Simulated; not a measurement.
# Ni2SnV, a composed functional: a self-consistent calculation at fixed positions

Program: an electronic-structure code (development build), plane waves with its own PAW datasets. The cell is strained, with displaced atoms. It was generated, and needn't be a real material.

## Input

Lengths are in Å, energies in eV and positions fractional. Keys for the starting density, mixing and convergence are left out.

```yaml
crystal:
  lattice:
    - [0.046258, 3.095704, 3.074538]
    - [3.109647, 0.018579, 3.102217]
    - [3.102026, 3.115761, 0.0262]
  atoms:
    - { symbol: Ni, position: [0.212389, 0.201777, 0.261621] }
    - { symbol: Ni, position: [0.817936, 0.730841, 0.764945] }
    - { symbol: Sn, position: [0.072898, 0.930873, 0.994641] }
    - { symbol: V, position: [0.509129, 0.490716, 0.527333] }
kpoints:
  mp_grid: { grid: [3, 3, 3], shift: [0, 0, 0] }
magnetization:
  spin_polarized: false
scf:
  occupations: { method: gaussian, width: 0.046 }
hamiltonian:
  pseudopotentials: { kind: paw }
  xc: { preset: r2scan0, exx: 0.313 }
basis:
  ecutwfc: 500
```

## Result

The hybrid ran on the mesh above. Its free energy and density were then corrected to a 5×5×5 mesh, by adding the change that an r2SCAN run showed between the two meshes.

- Free energy: -20635.5516 eV per cell, -5158.8879 eV per atom (its zero depends on the PAW datasets)
- Valence electrons: 63
- k-points at the start of the run: 14
- Spin: not polarised

Electrons near each atom are the smooth valence density's integral over a sphere (radii in Å: Ni 1.38, Sn 1.40, V 1.40). The spheres may overlap, only waves up to 11 Å⁻¹ are summed, and the values aren't ionic charges.

| Atom | Electrons |
|---|---|
| Ni 1 | 17.93 |
| Ni 2 | 17.91 |
| Sn 3 | 12.50 |
| V 4 | 11.99 |

Long-wave Fourier components of the smooth valence density, as the integral over the cell of the density times exp(-iG·r), in electrons:

| h k l | d, Å | Re | Im |
|---|---|---|---|
| 1 1 1 | 3.597 | -12.2 | 1.27 |
| 0 1 0 | 3.568 | 1.88 | 3.98 |
| 0 0 1 | 3.556 | 0.53 | 1.88 |
| 1 0 0 | 3.526 | 8.70 | -4.49 |
| 1 0 1 | 3.096 | -10.0 | -0.71 |
| 0 1 1 | 3.082 | -11.7 | -0.76 |
| 1 1 0 | 3.075 | -8.47 | -3.15 |
| 1 1 2 | 2.198 | 32.2 | -2.88 |
| 1 2 1 | 2.196 | 30.5 | 6.56 |
| 0 1 -1 | 2.183 | 33.0 | 10.2 |
| 2 1 1 | 2.181 | 27.5 | -4.93 |
| 1 -1 0 | 2.171 | 30.6 | -11.8 |
| 1 0 -1 | 2.158 | 32.4 | -2.27 |
| 1 2 2 | 1.874 | 9.20 | 5.29 |

This state isn't known to be the ground state. Spin polarisation was switched off, and a magnetic state may lie much lower.
